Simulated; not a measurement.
# Li4H4Rh, a composed functional: a self-consistent calculation at fixed positions

Program: an electronic-structure code (development build), plane waves with its own PAW datasets. The cell is strained, with displaced atoms. It was generated, and needn't be a real material.

## Input

Lengths are in Å, energies in eV and positions fractional. Keys for the starting density, mixing and convergence are left out.

```yaml
crystal:
  lattice:
    - [-0.001759, 0.01752, 4.007767]
    - [3.09211, -3.07625, 1.98903]
    - [3.097376, 3.079757, -1.99174]
  atoms:
    - { symbol: Li, position: [0.226561, 0.189954, 0.620344] }
    - { symbol: Li, position: [0.374546, 0.401234, 0.197407] }
    - { symbol: Li, position: [0.771576, 0.813066, 0.375277] }
    - { symbol: Li, position: [0.647156, 0.560711, 0.842695] }
    - { symbol: H, position: [0.318283, 0.768887, 0.361517] }
    - { symbol: H, position: [0.061194, 0.620507, 0.786603] }
    - { symbol: H, position: [0.699841, 0.19451, 0.631722] }
    - { symbol: H, position: [0.948904, 0.39361, 0.230685] }
    - { symbol: Rh, position: [0.007117, 0.973774, 0.004239] }
kpoints:
  mp_grid: { grid: [5, 4, 4], shift: [0.0, 0.5, 0.0] }
magnetization:
  spin_polarized: false
scf:
  occupations: { method: fermi_dirac }
  lower_state_search: "off"
hamiltonian:
  pseudopotentials: { kind: paw }
  xc:
    exchange: { pbe: { weight: 1.0, kappa: 0.923, mu: 0.2179 } }
    correlation: pbesol
basis:
  ecutwfc: 420
```

## Result

- Free energy: -7300.1262 eV per cell, -811.1251 eV per atom (its zero depends on the PAW datasets)
- Energy extrapolated to zero smearing: -7300.0976 eV per cell
- Valence electrons: 33
- k-points at the start of the run: 40
- Spin: not polarised

Electrons near each atom are the smooth valence density's integral over a sphere (radii in Å: Li 1.40, H 0.66, Rh 1.40). The spheres may overlap, only waves up to 11 Å⁻¹ are summed, and the values aren't ionic charges.

| Atom | Electrons |
|---|---|
| Li 1 | 2.93 |
| Li 2 | 3.07 |
| Li 3 | 3.02 |
| Li 4 | 3.04 |
| H 5 | 0.68 |
| H 6 | 0.67 |
| H 7 | 0.67 |
| H 8 | 0.66 |
| Rh 9 | 16.30 |

Long-wave Fourier components of the smooth valence density, as its integral over the cell times exp(-iG·r), in electrons:

| h k l | d, Å | Re | Im |
|---|---|---|---|
| 0 0 1 | 4.373 | 11.6 | -0.73 |
| 0 1 0 | 4.368 | 10.3 | 1.87 |
| 1 0 0 | 3.375 | 10.5 | -0.35 |
| 1 0 -1 | 3.365 | 11.2 | -0.20 |
| 1 1 0 | 3.363 | 9.46 | 1.59 |
| 1 1 -1 | 3.348 | 10.5 | 1.08 |
| 0 1 1 | 3.095 | 8.97 | 1.82 |
| 0 1 -1 | 3.087 | 6.93 | 2.10 |
| 1 0 1 | 2.283 | 6.82 | 0.01 |
| 1 -1 0 | 2.282 | 11.8 | -2.02 |
| 1 -1 -1 | 2.281 | 5.37 | -1.65 |
| 1 1 1 | 2.281 | 12.1 | 0.61 |
| 1 0 -2 | 2.274 | 12.3 | 0.59 |
| 1 2 0 | 2.271 | 6.53 | 2.61 |

This state isn't known to be the ground state.
